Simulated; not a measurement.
# K2F4Rh, PBE with spin-orbit coupling: a self-consistent calculation at fixed positions

Program: an electronic-structure code (development build), plane waves with its own PAW datasets. The cell is a known structure type with other elements put in, then strained and with its atoms displaced. It was generated, and needn't be a real material.

## Input

Lengths are in Å, energies in eV and positions fractional. Keys for the starting density, mixing and convergence are left out.

```yaml
crystal:
  lattice:
    - [-0.029649, 4.072537, -0.083781]
    - [4.099634, -0.029649, 0.057251]
    - [1.942521, 2.156768, -6.288397]
  atoms:
    - { symbol: K, position: [0.372649, 0.381509, 0.272274] }
    - { symbol: K, position: [0.624184, 0.668013, 0.699387] }
    - { symbol: F, position: [0.97702, 0.488769, 0.007853] }
    - { symbol: F, position: [0.490308, 0.99669, 0.992796] }
    - { symbol: Rh, position: [0.02618, 0.002314, 0.983473], spin: 1, spin_axis: [0.28047, 0.3114, -0.90795] }
    - { symbol: F, position: [0.162765, 0.17448, 0.670386] }
    - { symbol: F, position: [0.863279, 0.854638, 0.301607] }
kpoints:
  mp_grid: { grid: [5, 5, 3], shift: [0.5, 0.5, 0.5] }
magnetization:
  noncollinear: true
  spin_orbit: true
scf:
  occupations: { method: fermi_dirac }
hamiltonian:
  pseudopotentials: { kind: paw_fr }
  xc: pbe
basis:
  ecutwfc: 420
```

## Result

- Free energy: -12716.3801 eV per cell, -1816.6257 eV per atom (its zero depends on the PAW datasets)
- Energy extrapolated to zero smearing: -12716.3527 eV per cell
- Valence electrons: 63
- k-points at the start of the run: 75
- Spin: spinor wavefunctions
- Total spin moment of the cell: about (0.1, 0.1, -0.2) μB

Electrons near each atom are the smooth valence density's integral over a sphere (radii in Å: K 1.40, F 0.96, Rh 1.40). The spheres may overlap, only waves up to 11 Å⁻¹ are summed, and the values aren't ionic charges. The spin moments are the program's own, under a smooth weight round each atom that overlaps its neighbours', so an atom can show some of a neighbour's spin and they needn't add up to the total.

| Atom | Electrons | Spin moment (x, y, z), μB |
|---|---|---|
| K 1 | 7.89 | 0.00, 0.00, 0.00 |
| K 2 | 7.87 | 0.00, 0.00, 0.00 |
| F 3 | 6.75 | 0.01, 0.01, -0.02 |
| F 4 | 6.78 | 0.01, 0.01, -0.03 |
| Rh 5 | 16.71 | 0.05, 0.06, -0.17 |
| F 6 | 6.73 | 0.00, 0.00, -0.01 |
| F 7 | 6.72 | 0.00, 0.00, -0.01 |

Long-wave Fourier components of the smooth valence density, as its integral over the cell times exp(-iG·r), in electrons:

| h k l | d, Å | Re | Im |
|---|---|---|---|
| 0 0 1 | 6.269 | 19.6 | 0.73 |
| 0 1 0 | 3.928 | 11.7 | 0.10 |
| 1 0 1 | 3.919 | 12.4 | -1.43 |
| 0 1 1 | 3.863 | 11.8 | 1.90 |
| 1 0 0 | 3.824 | 10.9 | -2.22 |
| 0 0 2 | 3.135 | 5.12 | -0.74 |
| 1 0 2 | 2.979 | 9.16 | 0.66 |
| 0 1 -1 | 2.968 | 8.67 | -2.30 |
| 1 -1 0 | 2.907 | 20.0 | -0.45 |
| 0 1 2 | 2.886 | 8.33 | 2.05 |
| 1 1 1 | 2.868 | 20.0 | -3.79 |
| 1 0 -1 | 2.857 | 7.64 | -0.65 |
| 1 -1 1 | 2.689 | -8.25 | -2.24 |
| 1 1 2 | 2.618 | -7.94 | -1.28 |

This state isn't known to be the ground state.
